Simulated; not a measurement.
# Nd2Ni2SiC, r2SCAN: a self-consistent calculation at fixed positions

Program: an electronic-structure code (development build), plane waves with its own PAW datasets. The cell is a known structure type with other elements put in, at an estimated volume. It was generated, and needn't be a real material.

## Input

Lengths are in Å, energies in eV and positions fractional. Keys for the starting density, mixing and convergence are left out.

```yaml
crystal:
  lattice:
    - [-2.00942, 3.078283, 4.497202]
    - [4.018841, 0.0, 0.0]
    - [2.00942, 3.078283, -4.497202]
  atoms:
    - { symbol: Nd, position: [0.30941, 0.80941, 0.69059] }
    - { symbol: Nd, position: [0.69059, 0.19059, 0.30941] }
    - { symbol: Ni, position: [0.7949, 0.5, 0.7949] }
    - { symbol: Ni, position: [0.2051, 0.5, 0.2051] }
    - { symbol: Si, position: [0.0, 0.0, 0.0] }
    - { symbol: C, position: [0.5, 0.5, 0.5] }
kpoints:
  mp_grid: { grid: [4, 5, 4], shift: [0.0, 0.0, 0.0] }
magnetization:
  spin_polarized: false
scf:
  occupations: { method: cold, width: 0.0121 }
hamiltonian:
  pseudopotentials: { kind: paw }
  xc: r2scan
basis:
  ecutwfc: 500
```

## Result

- Free energy: -27268.7905 eV per cell, -4544.7984 eV per atom (its zero depends on the PAW datasets)
- Energy extrapolated to zero smearing: -27268.7907 eV per cell
- Valence electrons: 72
- k-points at the start of the run: 42 (the crystal's symmetry wasn't imposed)
- Spin: not polarised

Electrons near each atom are the smooth valence density's integral over a sphere (radii in Å: Nd 1.40, Ni 1.38, Si 1.40, C 1.06). The spheres may overlap, only waves up to 11 Å⁻¹ are summed, and the values aren't ionic charges.

| Atom | Electrons |
|---|---|
| Nd 1 | 11.51 |
| Nd 2 | 11.51 |
| Ni 3 | 18.17 |
| Ni 4 | 18.16 |
| Si 5 | 3.40 |
| C 6 | 3.91 |

Long-wave Fourier components of the smooth valence density, as its integral over the cell times exp(-iG·r), in electrons:

| h k l | d, Å | Re | Im |
|---|---|---|---|
| 0 0 1 | 5.080 | 0.73 | -0.01 |
| 1 0 0 | 5.080 | 0.73 | -0.01 |
| 1 0 -1 | 4.497 | 23.2 | 0.00 |
| 0 1 0 | 3.669 | -24.9 | 0.00 |
| 1 -1 -1 | 3.669 | -24.9 | 0.00 |
| 0 1 1 | 3.365 | -18.8 | -0.01 |
| 1 -1 0 | 3.365 | -18.8 | -0.01 |
| 1 0 1 | 3.078 | -6.07 | 0.03 |
| 1 0 -2 | 2.696 | 15.9 | -0.01 |
| 2 0 -1 | 2.696 | 15.9 | 0.01 |
| 0 1 -1 | 2.694 | 3.94 | 0.00 |
| 1 1 0 | 2.694 | 3.94 | 0.00 |
| 1 -1 -2 | 2.694 | 3.94 | 0.00 |
| 2 -1 -1 | 2.694 | 3.94 | 0.00 |

This state isn't known to be the ground state.
